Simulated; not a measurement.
# RhLiOs, PBE0: a self-consistent calculation at fixed positions

Program: an electronic-structure code (development build), plane waves with its own PAW datasets. The cell is a known structure type with other elements put in, then strained and with its atoms displaced. It was generated, and needn't be a real material.

## Input

Lengths are in Å, energies in eV and positions fractional. Keys for the starting density, mixing and convergence are left out.

```yaml
crystal:
  lattice:
    - [-0.013184, 2.842076, 2.917874]
    - [2.825097, 0.035131, 2.86956]
    - [2.873982, 2.842648, -0.013755]
  atoms:
    - { symbol: Rh, position: [0.466106, 0.499669, 0.51409] }
    - { symbol: Li, position: [0.990819, 0.009137, 0.00835] }
    - { symbol: Os, position: [0.232236, 0.257811, 0.243276] }
kpoints:
  mp_grid: { grid: [3, 3, 3], shift: [0, 0, 0] }
magnetization:
  spin_polarized: false
scf:
  occupations: { method: fermi_dirac }
hamiltonian:
  pseudopotentials: { kind: paw }
  xc: pbe0
basis:
  ecutwfc: 420
```

## Result

The hybrid ran on the mesh above. Its free energy and density were then corrected to a 5×6×5 mesh, by adding the change that a PBE run showed between the two meshes.

- Free energy: -17989.7990 eV per cell, -5996.5997 eV per atom (its zero depends on the PAW datasets)
- Valence electrons: 36
- k-points at the start of the run: 14
- Spin: not polarised

Electrons near each atom are the smooth valence density's integral over a sphere (radii in Å: Rh 1.40, Li 1.40, Os 1.40). The spheres may overlap, only waves up to 11 Å⁻¹ are summed, and the values aren't ionic charges.

| Atom | Electrons |
|---|---|
| Rh 1 | 16.49 |
| Li 2 | 3.41 |
| Os 3 | 14.95 |

Long-wave Fourier components of the smooth valence density, as its integral over the cell times exp(-iG·r), in electrons:

| h k l | d, Å | Re | Im |
|---|---|---|---|
| 0 0 1 | 3.326 | -9.06 | -8.99 |
| 1 0 0 | 3.325 | -8.17 | -12.2 |
| 1 1 1 | 3.306 | -10.4 | 8.23 |
| 0 1 0 | 3.252 | -9.84 | -9.82 |
| 1 1 0 | 2.900 | 3.18 | 1.68 |
| 0 1 1 | 2.856 | 3.34 | -1.04 |
| 1 0 1 | 2.825 | 3.42 | -0.04 |
| 1 0 -1 | 2.057 | 13.4 | 2.59 |
| 2 1 1 | 2.036 | 13.0 | 3.39 |
| 1 1 2 | 2.021 | 13.3 | 0.86 |
| 1 2 1 | 2.013 | 13.2 | 0.98 |
| 0 1 -1 | 2.011 | 13.3 | 0.13 |
| 1 -1 0 | 1.995 | 12.9 | 2.36 |
| 2 1 0 | 1.756 | -4.05 | 1.67 |

This state isn't known to be the ground state.
